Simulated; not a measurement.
# RuSr2H6, r2SCAN: a self-consistent calculation at fixed positions

Program: an electronic-structure code (development build), plane waves with its own PAW datasets. The cell is a slab in vacuum. It was generated, and needn't be a real material.

## Input

Lengths are in Å, energies in eV and positions fractional. Keys for the starting density, mixing and convergence are left out.

```yaml
crystal:
  lattice:
    - [5.422371, 0.0, 0.0]
    - [0.111323, -5.330319, 0.0]
    - [0.0, 0.0, 19.17382327]
  atoms:
    - { symbol: Ru, position: [0.893002, 0.106769, 0.44331273] }
    - { symbol: Sr, position: [0.888458, 0.617106, 0.54499968] }
    - { symbol: Sr, position: [0.397197, 0.119568, 0.54554572] }
    - { symbol: H, position: [0.669567, 0.33238, 0.44990725] }
    - { symbol: H, position: [0.105702, 0.322816, 0.45013235] }
    - { symbol: H, position: [0.094649, 0.890251, 0.44990602] }
    - { symbol: H, position: [0.672445, 0.889797, 0.44345435] }
    - { symbol: H, position: [0.880373, 0.117548, 0.52968523] }
    - { symbol: H, position: [0.383752, 0.619116, 0.55668727] }
kpoints:
  mp_grid: { grid: [4, 4, 1], shift: [0.5, 0.5, 0.0] }
magnetization:
  spin_polarized: false
scf:
  occupations: { method: fermi_dirac }
  lower_state_search: "off"
hamiltonian:
  pseudopotentials: { kind: paw }
  xc: r2scan
efield:
  axis: 3
  dipole_correction: true
basis:
  ecutwfc: 500
```

## Result

- Free energy: -13096.3567 eV per cell, -1455.1507 eV per atom (its zero depends on the PAW datasets)
- Energy extrapolated to zero smearing: -13096.2694 eV per cell
- Valence electrons: 42
- k-points at the start of the run: 8
- Spin: not polarised

Electrons near each atom are the smooth valence density's integral over a sphere (radii in Å: Ru 1.40, Sr 1.40, H 0.66). The spheres may overlap, only waves up to 11 Å⁻¹ are summed, and the values aren't ionic charges.

| Atom | Electrons |
|---|---|
| Ru 1 | 15.52 |
| Sr 2 | 7.98 |
| Sr 3 | 7.97 |
| H 4 | 0.68 |
| H 5 | 0.70 |
| H 6 | 0.74 |
| H 7 | 0.68 |
| H 8 | 0.70 |
| H 9 | 0.62 |

Long-wave Fourier components of the smooth valence density, as its integral over the cell times exp(-iG·r), in electrons:

| h k l | d, Å | Re | Im |
|---|---|---|---|
| 0 0 1 | 19.174 | -39.2 | -0.94 |
| 0 0 2 | 9.587 | 31.5 | 1.91 |
| 0 0 3 | 6.391 | -21.1 | -2.53 |
| 1 0 0 | 5.421 | 10.8 | 9.18 |
| 0 1 0 | 5.330 | 10.9 | -8.75 |
| 1 0 1 | 5.217 | -6.97 | -12.5 |
| 1 0 -1 | 5.217 | -13.2 | -4.61 |
| 0 1 1 | 5.136 | -13.2 | 4.28 |
| 0 1 -1 | 5.136 | -7.10 | 12.1 |
| 0 0 4 | 4.793 | 9.88 | 2.44 |
| 1 0 2 | 4.719 | 2.48 | 14.0 |
| 1 0 -2 | 4.719 | 13.7 | -0.33 |
| 0 1 2 | 4.659 | 13.6 | 0.48 |
| 0 1 -2 | 4.659 | 2.57 | -13.6 |

This state isn't known to be the ground state.
